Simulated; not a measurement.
# Co2Br2, r2SCAN: a self-consistent calculation at fixed positions

Program: an electronic-structure code (development build), plane waves with its own PAW datasets. The cell is a crystal's, with a point defect. It was generated, and needn't be a real material.

## Input

Lengths are in Å, energies in eV and positions fractional. Keys for the starting density, mixing and convergence are left out.

```yaml
crystal:
  lattice:
    - [4.339586, 4.395766, 0.010462]
    - [4.258191, -4.31437, 0.136298]
    - [-0.07338, 0.062918, -4.139044]
  atoms:
    - { symbol: Co, position: [0.253007, 0.750225, 0.008808] }
    - { symbol: Co, position: [0.761638, 0.255087, 0.021395] }
    - { symbol: Br, position: [0.246332, 0.251185, 0.472075] }
    - { symbol: Br, position: [0.748634, 0.740544, 0.509269] }
kpoints:
  mp_grid: { grid: [3, 3, 4], shift: [0.5, 0.5, 0.0] }
magnetization:
  spin_polarized: false
scf:
  occupations: { method: fermi_dirac }
  lower_state_search: "off"
hamiltonian:
  pseudopotentials: { kind: paw }
  xc: r2scan
basis:
  ecutwfc: 500
```

## Result

- Free energy: -15839.3363 eV per cell, -3959.8341 eV per atom (its zero depends on the PAW datasets)
- Energy extrapolated to zero smearing: -15839.0489 eV per cell
- Valence electrons: 48
- k-points at the start of the run: 19
- Spin: not polarised

Electrons near each atom are the smooth valence density's integral over a sphere (radii in Å: Co 1.39, Br 1.40). The spheres may overlap, only waves up to 11 Å⁻¹ are summed, and the values aren't ionic charges.

| Atom | Electrons |
|---|---|
| Co 1 | 15.58 |
| Co 2 | 15.58 |
| Br 3 | 5.94 |
| Br 4 | 5.95 |

Long-wave Fourier components of the smooth valence density, as its integral over the cell times exp(-iG·r), in electrons:

| h k l | d, Å | Re | Im |
|---|---|---|---|
| 1 0 0 | 6.176 | 0.93 | -0.04 |
| 0 1 0 | 6.056 | -0.86 | 0.00 |
| 1 -1 0 | 4.353 | -19.3 | 0.74 |
| 1 1 0 | 4.296 | 19.2 | -2.20 |
| 0 0 1 | 4.136 | 19.2 | -3.22 |
| 0 1 -1 | 3.491 | 1.74 | 0.02 |
| 1 0 -1 | 3.443 | 0.46 | -0.05 |
| 1 0 1 | 3.430 | 0.88 | -0.31 |
| 0 1 1 | 3.345 | -2.02 | 0.12 |
| 2 0 0 | 3.088 | -31.3 | 2.15 |
| 1 -1 1 | 3.045 | -30.8 | 2.85 |
| 1 1 -1 | 3.033 | 30.9 | 0.72 |
| 0 2 0 | 3.028 | -30.9 | 0.55 |
| 1 -1 -1 | 2.954 | -30.3 | -1.26 |

This state isn't known to be the ground state.
